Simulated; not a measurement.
# K4Ag2Sb2, PBE: a self-consistent calculation at fixed positions

Program: an electronic-structure code (development build), plane waves with its own PAW datasets. The cell is strained, with displaced atoms. It was generated, and needn't be a real material.

## Input

Lengths are in Å, energies in eV and positions fractional. Keys for the starting density, mixing and convergence are left out.

```yaml
crystal:
  lattice:
    - [5.240335, 4.0995, -0.00275]
    - [5.263538, -4.128721, 0.001971]
    - [0.000468, 0.003576, -6.233878]
  atoms:
    - { symbol: K, position: [0.668163, 0.961603, 0.751195] }
    - { symbol: K, position: [0.3141, 0.981714, 0.248475] }
    - { symbol: K, position: [0.000683, 0.706186, 0.249385] }
    - { symbol: K, position: [0.023222, 0.306234, 0.668899] }
    - { symbol: Ag, position: [0.511623, 0.511632, 0.031923] }
    - { symbol: Ag, position: [0.461738, 0.50739, 0.523292] }
    - { symbol: Sb, position: [0.243472, 0.749147, 0.741843] }
    - { symbol: Sb, position: [0.741331, 0.260397, 0.293369] }
kpoints:
  mp_grid: { grid: [3, 3, 3], shift: [0.5, 0.0, 0.5] }
magnetization:
  spin_polarized: false
scf:
  occupations: { method: fermi_dirac }
  lower_state_search: "off"
hamiltonian:
  pseudopotentials: { kind: paw }
  xc: pbe
basis:
  ecutwfc: 420
```

## Result

- Free energy: -34303.2562 eV per cell, -4287.9070 eV per atom (its zero depends on the PAW datasets)
- Energy extrapolated to zero smearing: -34303.2561 eV per cell
- Valence electrons: 104
- k-points at the start of the run: 14
- Spin: not polarised

Electrons near each atom are the smooth valence density's integral over a sphere (radii in Å: K 1.40, Ag 1.40, Sb 1.40). The spheres may overlap, only waves up to 11 Å⁻¹ are summed, and the values aren't ionic charges.

| Atom | Electrons |
|---|---|
| K 1 | 7.83 |
| K 2 | 7.85 |
| K 3 | 7.84 |
| K 4 | 7.87 |
| Ag 5 | 18.09 |
| Ag 6 | 18.30 |
| Sb 7 | 13.36 |
| Sb 8 | 13.26 |

Long-wave Fourier components of the smooth valence density, as the integral over the cell of the density times exp(-iG·r), in electrons:

| h k l | d, Å | Re | Im |
|---|---|---|---|
| 0 1 0 | 6.495 | -25.2 | 4.97 |
| 1 0 0 | 6.460 | -25.7 | -4.38 |
| 0 0 1 | 6.234 | -7.90 | -1.38 |
| 1 1 0 | 5.252 | 45.3 | 0.19 |
| 0 1 -1 | 4.499 | 13.5 | 4.86 |
| 0 1 1 | 4.496 | -10.3 | 7.20 |
| 1 0 1 | 4.488 | 9.36 | 3.17 |
| 1 0 -1 | 4.484 | -16.0 | 2.28 |
| 1 -1 0 | 4.114 | -0.65 | 3.27 |
| 1 1 1 | 4.017 | -3.33 | -6.17 |
| 1 1 -1 | 4.016 | -0.92 | 1.58 |
| 1 -1 1 | 3.436 | -17.6 | -5.69 |
| 1 -1 -1 | 3.432 | 25.9 | -6.84 |
| 0 2 0 | 3.248 | 8.94 | 2.35 |

This state isn't known to be the ground state.
